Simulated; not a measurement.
# Sb20Y10, a composed functional: a self-consistent calculation at fixed positions

Program: an electronic-structure code (development build), plane waves with its own PAW datasets. The cell is a slab in vacuum. It was generated, and needn't be a real material.

## Input

Lengths are in Å, energies in eV and positions fractional. Keys for the starting density, mixing and convergence are left out.

```yaml
crystal:
  lattice:
    - [15.724344, 0.0, 0.0]
    - [-0.307006, -4.55017, 0.0]
    - [0.0, 0.0, 26.12806729]
  atoms:
    - { symbol: Sb, position: [0.334287, 0.76068, 0.32583477] }
    - { symbol: Sb, position: [0.828182, 0.270732, 0.41442566] }
    - { symbol: Sb, position: [0.324229, 0.780379, 0.50221901] }
    - { symbol: Sb, position: [0.819808, 0.301378, 0.58558115] }
    - { symbol: Sb, position: [0.307696, 0.811811, 0.674178] }
    - { symbol: Sb, position: [0.589688, 0.257011, 0.32532066] }
    - { symbol: Sb, position: [0.078348, 0.771967, 0.41416776] }
    - { symbol: Sb, position: [0.577148, 0.281097, 0.5019262] }
    - { symbol: Sb, position: [0.062119, 0.790088, 0.59068478] }
    - { symbol: Sb, position: [0.563014, 0.297101, 0.67467934] }
    - { symbol: Sb, position: [0.402993, 0.263283, 0.32719494] }
    - { symbol: Sb, position: [0.898775, 0.764394, 0.41325785] }
    - { symbol: Sb, position: [0.396945, 0.279285, 0.50025876] }
    - { symbol: Sb, position: [0.885653, 0.789895, 0.58962762] }
    - { symbol: Sb, position: [0.380294, 0.30892, 0.67418481] }
    - { symbol: Sb, position: [0.159235, 0.754797, 0.32536662] }
    - { symbol: Sb, position: [0.65147, 0.269085, 0.41411413] }
    - { symbol: Sb, position: [0.142796, 0.779555, 0.49807295] }
    - { symbol: Sb, position: [0.636006, 0.301949, 0.58656255] }
    - { symbol: Sb, position: [0.127916, 0.803597, 0.67357537] }
    - { symbol: "Y", position: [0.746985, 0.749524, 0.32719579] }
    - { symbol: "Y", position: [0.244264, 0.271139, 0.41289525] }
    - { symbol: "Y", position: [0.726904, 0.772045, 0.50117973] }
    - { symbol: "Y", position: [0.224992, 0.300762, 0.58713539] }
    - { symbol: "Y", position: [0.723614, 0.787199, 0.67295232] }
    - { symbol: "Y", position: [0.998146, 0.261963, 0.32861214] }
    - { symbol: "Y", position: [0.490543, 0.763908, 0.4145593] }
    - { symbol: "Y", position: [0.98061, 0.281884, 0.49958974] }
    - { symbol: "Y", position: [0.476346, 0.783665, 0.58872368] }
    - { symbol: "Y", position: [0.969375, 0.305498, 0.67354048] }
kpoints:
  mp_grid: { grid: [2, 4, 1], shift: [0.5, 0.5, 0.0] }
magnetization:
  spin_polarized: false
scf:
  occupations: { method: gaussian, width: 0.0422 }
  lower_state_search: "off"
hamiltonian:
  pseudopotentials: { kind: paw }
  xc: { exchange: r2scan, correlation: pbe }
efield:
  axis: 3
  dipole_correction: true
basis:
  ecutwfc: 500
```

## Result

- Free energy: -168556.0935 eV per cell, -5618.5364 eV per atom (its zero depends on the PAW datasets)
- Energy extrapolated to zero smearing: -168556.0888 eV per cell
- Valence electrons: 410
- k-points at the start of the run: 4
- Spin: not polarised

Electrons near each atom are the smooth valence density's integral over a sphere (radii in Å: Sb 1.40, Y 1.40). The spheres may overlap, only waves up to 11 Å⁻¹ are summed, and the values aren't ionic charges.

| Atom | Electrons |
|---|---|
| Sb 1 | 13.39 |
| Sb 2 | 13.46 |
| Sb 3 | 13.43 |
| Sb 4 | 13.48 |
| Sb 5 | 13.35 |
| Sb 6 | 13.24 |
| Sb 7 | 13.45 |
| Sb 8 | 13.53 |
| Sb 9 | 13.48 |
| Sb 10 | 13.22 |
| Sb 11 | 13.37 |
| Sb 12 | 13.45 |
| Sb 13 | 13.43 |
| Sb 14 | 13.50 |
| Sb 15 | 13.35 |
| Sb 16 | 13.22 |
| Sb 17 | 13.45 |
| Sb 18 | 13.44 |
| Sb 19 | 13.50 |
| Sb 20 | 13.34 |
| Y 21 | 8.64 |
| Y 22 | 8.70 |
| Y 23 | 8.73 |
| Y 24 | 8.69 |
| Y 25 | 8.63 |
| Y 26 | 8.62 |
| Y 27 | 8.69 |
| Y 28 | 8.70 |
| Y 29 | 8.70 |
| Y 30 | 8.65 |

Long-wave Fourier components of the smooth valence density, as its integral over the cell times exp(-iG·r), in electrons:

| h k l | d, Å | Re | Im |
|---|---|---|---|
| 0 0 1 | 26.128 | -295 | 1.24 |
| 1 0 0 | 15.689 | -12.0 | -14.0 |
| 1 0 1 | 13.450 | 3.14 | 3.79 |
| 1 0 -1 | 13.450 | 1.98 | -0.56 |
| 0 0 2 | 13.064 | 60.4 | -1.24 |
| 1 0 2 | 10.039 | 12.0 | 16.8 |
| 1 0 -2 | 10.039 | 12.1 | 19.5 |
| 0 0 3 | 8.709 | 84.5 | 0.04 |
| 2 0 0 | 7.844 | -1.35 | 0.05 |
| 1 0 3 | 7.615 | -9.07 | -16.1 |
| 1 0 -3 | 7.615 | -6.35 | -11.7 |
| 2 0 1 | 7.513 | 0.06 | 2.34 |
| 2 0 -1 | 7.513 | 0.65 | -2.57 |
| 2 0 2 | 6.725 | 1.44 | -2.40 |

This state isn't known to be the ground state.
